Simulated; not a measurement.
# Si2Mn2Tb, PBEsol with spin-orbit coupling: a self-consistent calculation at fixed positions

Program: an electronic-structure code (development build), plane waves with its own PAW datasets. The cell matches entry 1538710 of the Crystallography Open Database, at 0.991 times its volume per atom.

## Input

Lengths are in Å, energies in eV and positions fractional. Keys for the starting density, mixing and convergence are left out.

```yaml
crystal:
  lattice:
    - [-1.95902729, 1.95902729, 5.218091]
    - [1.95902729, -1.95902729, 5.218091]
    - [1.95902729, 1.95902729, -5.218091]
  atoms:
    - { symbol: Si, position: [0.375, 0.375, 0.0] }
    - { symbol: Si, position: [0.625, 0.625, 0.0] }
    - { symbol: Mn, position: [0.75, 0.25, 0.5], spin: 4.5, spin_axis: [0.33159, 0.33159, -0.88323] }
    - { symbol: Mn, position: [0.25, 0.75, 0.5], spin: 4.5, spin_axis: [0.33159, 0.33159, -0.88323] }
    - { symbol: Tb, position: [0.0, 0.0, 0.0], spin: 6, spin_axis: [0.33159, 0.33159, -0.88323] }
kpoints:
  mp_grid: { grid: [5, 5, 6], shift: [0.0, 0.0, 0.5] }
magnetization:
  noncollinear: true
  spin_orbit: true
scf:
  occupations: { method: fermi_dirac, width: 0.0983 }
hamiltonian:
  pseudopotentials: { kind: paw_fr }
  xc: pbesol
basis:
  ecutwfc: 420
```

## Result

- Free energy: -18832.0583 eV per cell, -3766.4117 eV per atom (its zero depends on the PAW datasets)
- Energy extrapolated to zero smearing: -18831.9270 eV per cell
- Valence electrons: 57
- k-points at the start of the run: 45
- Spin: spinor wavefunctions
- Total spin moment of the cell: about (-0.2, -0.2, 9.4) μB

Electrons near each atom are the smooth valence density's integral over a sphere (radii in Å: Si 1.40, Mn 1.40, Tb 1.40). The spheres may overlap, only waves up to 11 Å⁻¹ are summed, and the values aren't ionic charges. The spin moments are the program's own, under a smooth weight round each atom that overlaps its neighbours', so an atom can show some of a neighbour's spin and they needn't add up to the total.

| Atom | Electrons | Spin moment (x, y, z), μB |
|---|---|---|
| Si 1 | 3.77 | 0.00, 0.00, 0.00 |
| Si 2 | 3.77 | 0.00, 0.00, 0.00 |
| Mn 3 | 14.85 | -0.15, -0.15, 1.73 |
| Mn 4 | 14.85 | -0.15, -0.15, 1.73 |
| Tb 5 | 16.75 | 0.09, 0.09, 5.61 |

Long-wave Fourier components of the smooth valence density, as its integral over the cell times exp(-iG·r), in electrons:

| h k l | d, Å | Re | Im |
|---|---|---|---|
| 1 1 -1 | 5.218 | -10.7 | 0.00 |
| 0 1 0 | 3.668 | 10.8 | 0.00 |
| 0 1 -1 | 3.668 | 10.8 | 0.00 |
| 1 0 0 | 3.668 | 10.8 | 0.00 |
| 1 0 -1 | 3.668 | 10.8 | 0.00 |
| 0 0 1 | 2.771 | -7.33 | 0.00 |
| 1 -1 0 | 2.771 | -7.34 | 0.00 |
| 2 2 -2 | 2.609 | 27.6 | 0.00 |
| 1 2 -2 | 2.601 | 11.1 | 0.00 |
| 1 2 -1 | 2.601 | 11.1 | 0.00 |
| 2 1 -2 | 2.601 | 11.1 | 0.00 |
| 2 1 -1 | 2.601 | 11.1 | 0.00 |
| 0 2 -1 | 2.447 | 27.5 | 0.00 |
| 1 1 0 | 2.447 | 27.5 | 0.00 |

This state isn't known to be the ground state. An open f shell has many self-consistent states, and a run often ends in a higher one.
